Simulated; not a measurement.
# H2Se4, a composed functional: a self-consistent calculation at fixed positions

Program: an electronic-structure code (development build), plane waves with its own PAW datasets. The cell is a known structure type with other elements put in, at an estimated volume. It was generated, and needn't be a real material.

## Input

Lengths are in Å, energies in eV and positions fractional. Keys for the starting density, mixing and convergence are left out.

```yaml
crystal:
  lattice:
    - [3.138558, 0.0, 0.0]
    - [-1.569279, 2.718075, 0.0]
    - [0.0, 0.0, 12.393573]
  atoms:
    - { symbol: H, position: [0.33333, 0.66667, 0.25] }
    - { symbol: H, position: [0.66666, 0.33333, 0.75] }
    - { symbol: Se, position: [0.33333, 0.66667, 0.6211] }
    - { symbol: Se, position: [0.66666, 0.33333, 0.1211] }
    - { symbol: Se, position: [0.33333, 0.66667, 0.8789] }
    - { symbol: Se, position: [0.66667, 0.33334, 0.3789] }
kpoints:
  mp_grid: { grid: [7, 7, 2], shift: [0.0, 0.0, 0.0] }
magnetization:
  spin_polarized: false
scf:
  occupations: { method: methfessel_paxton, width: 0.0398 }
  lower_state_search: "off"
hamiltonian:
  pseudopotentials: { kind: paw }
  xc: { exchange: r2scan, correlation: pbe }
total_charge: -1
basis:
  ecutwfc: 500
```

## Result

- Free energy: -21927.5045 eV per cell, -3654.5841 eV per atom (its zero depends on the PAW datasets)
- Energy extrapolated to zero smearing: -21927.5047 eV per cell
- Valence electrons: 67
- k-points at the start of the run: 16
- Spin: not polarised

Electrons near each atom are the smooth valence density's integral over a sphere (radii in Å: H 0.66, Se 1.40). The spheres may overlap, only waves up to 11 Å⁻¹ are summed, and the values aren't ionic charges.

| Atom | Electrons |
|---|---|
| H 1 | 0.46 |
| H 2 | 0.46 |
| Se 3 | 14.80 |
| Se 4 | 14.80 |
| Se 5 | 14.80 |
| Se 6 | 14.80 |

Long-wave Fourier components of the smooth valence density, as its integral over the cell times exp(-iG·r), in electrons:

| h k l | d, Å | Re | Im |
|---|---|---|---|
| 0 0 2 | 6.197 | 1.10 | 0.00 |
| 0 0 4 | 3.098 | -42.6 | 0.00 |
| 0 1 0 | 2.718 | -20.8 | 0.00 |
| 1 0 0 | 2.718 | -20.8 | 0.00 |
| 1 -1 0 | 2.718 | -20.8 | 0.00 |
| 0 1 1 | 2.655 | -22.9 | 0.00 |
| 0 1 -1 | 2.655 | 22.9 | 0.00 |
| 1 0 1 | 2.655 | 22.9 | 0.00 |
| 1 0 -1 | 2.655 | -22.9 | 0.00 |
| 1 -1 1 | 2.655 | -22.9 | 0.00 |
| 1 -1 -1 | 2.655 | 22.9 | 0.00 |
| 0 1 2 | 2.489 | -0.46 | 0.00 |
| 0 1 -2 | 2.489 | -0.46 | 0.00 |
| 1 0 2 | 2.489 | -0.46 | 0.00 |

This state isn't known to be the ground state.
